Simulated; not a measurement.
# Sc4Hg4, a composed functional: a self-consistent calculation at fixed positions

Program: an electronic-structure code (development build), plane waves with its own PAW datasets. The cell is a crystal's, with a point defect. It was generated, and needn't be a real material.

## Input

Lengths are in Å, energies in eV and positions fractional. Keys for the starting density, mixing and convergence are left out.

```yaml
crystal:
  lattice:
    - [6.940886, 3.495107, 0.007994]
    - [-0.010701, 7.011615, -0.016277]
    - [0.008066, -0.008139, 3.489169]
  atoms:
    - { symbol: Sc, position: [0.267657, 0.10816, 0.513216] }
    - { symbol: Sc, position: [0.230518, 0.664856, 0.558367] }
    - { symbol: Sc, position: [0.755288, 0.356827, 0.550096] }
    - { symbol: Hg, position: [0.719266, 0.933193, 0.450971] }
    - { symbol: Hg, position: [0.947702, 0.037615, 0.987188] }
    - { symbol: Sc, position: [0.027001, 0.517744, 0.042244] }
    - { symbol: Hg, position: [0.539518, 0.224828, 0.927872] }
    - { symbol: Hg, position: [0.490204, 0.724948, 0.062445] }
kpoints:
  mp_grid: { grid: [3, 3, 5], shift: [0.5, 0.0, 0.0] }
magnetization:
  spin_polarized: false
scf:
  occupations: { method: cold, width: 0.0156 }
  lower_state_search: "off"
hamiltonian:
  pseudopotentials: { kind: paw }
  xc: { exchange: r2scan, correlation: pbesol }
basis:
  ecutwfc: 500
```

## Result

- Free energy: -63943.4306 eV per cell, -7992.9288 eV per atom (its zero depends on the PAW datasets)
- Energy extrapolated to zero smearing: -63943.4306 eV per cell
- Valence electrons: 124
- k-points at the start of the run: 23
- Spin: not polarised

Electrons near each atom are the smooth valence density's integral over a sphere (radii in Å: Sc 1.40, Hg 1.40). The spheres may overlap, only waves up to 11 Å⁻¹ are summed, and the values aren't ionic charges.

| Atom | Electrons |
|---|---|
| Sc 1 | 9.41 |
| Sc 2 | 9.55 |
| Sc 3 | 9.65 |
| Hg 4 | 18.88 |
| Hg 5 | 18.89 |
| Sc 6 | 9.48 |
| Hg 7 | 18.95 |
| Hg 8 | 18.76 |

Long-wave Fourier components of the smooth valence density, as its integral over the cell times exp(-iG·r), in electrons:

| h k l | d, Å | Re | Im |
|---|---|---|---|
| 1 0 0 | 6.946 | -12.0 | 15.8 |
| 0 1 0 | 6.267 | 20.8 | -1.05 |
| 1 1 0 | 6.252 | 11.8 | 12.2 |
| 1 -1 0 | 3.869 | -5.16 | 16.3 |
| 2 1 0 | 3.859 | -6.77 | 5.12 |
| 1 2 0 | 3.506 | 14.9 | 9.11 |
| 0 0 1 | 3.489 | 12.7 | 1.14 |
| 2 0 0 | 3.473 | 10.2 | -3.73 |
| 0 2 0 | 3.134 | -1.54 | -11.3 |
| 2 2 0 | 3.126 | -7.78 | -10.2 |
| 1 0 1 | 3.124 | -0.43 | -0.88 |
| 1 0 -1 | 3.112 | -5.14 | -0.47 |
| 0 1 -1 | 3.057 | -15.3 | -2.05 |
| 1 1 -1 | 3.049 | 19.2 | -9.59 |

This state isn't known to be the ground state.
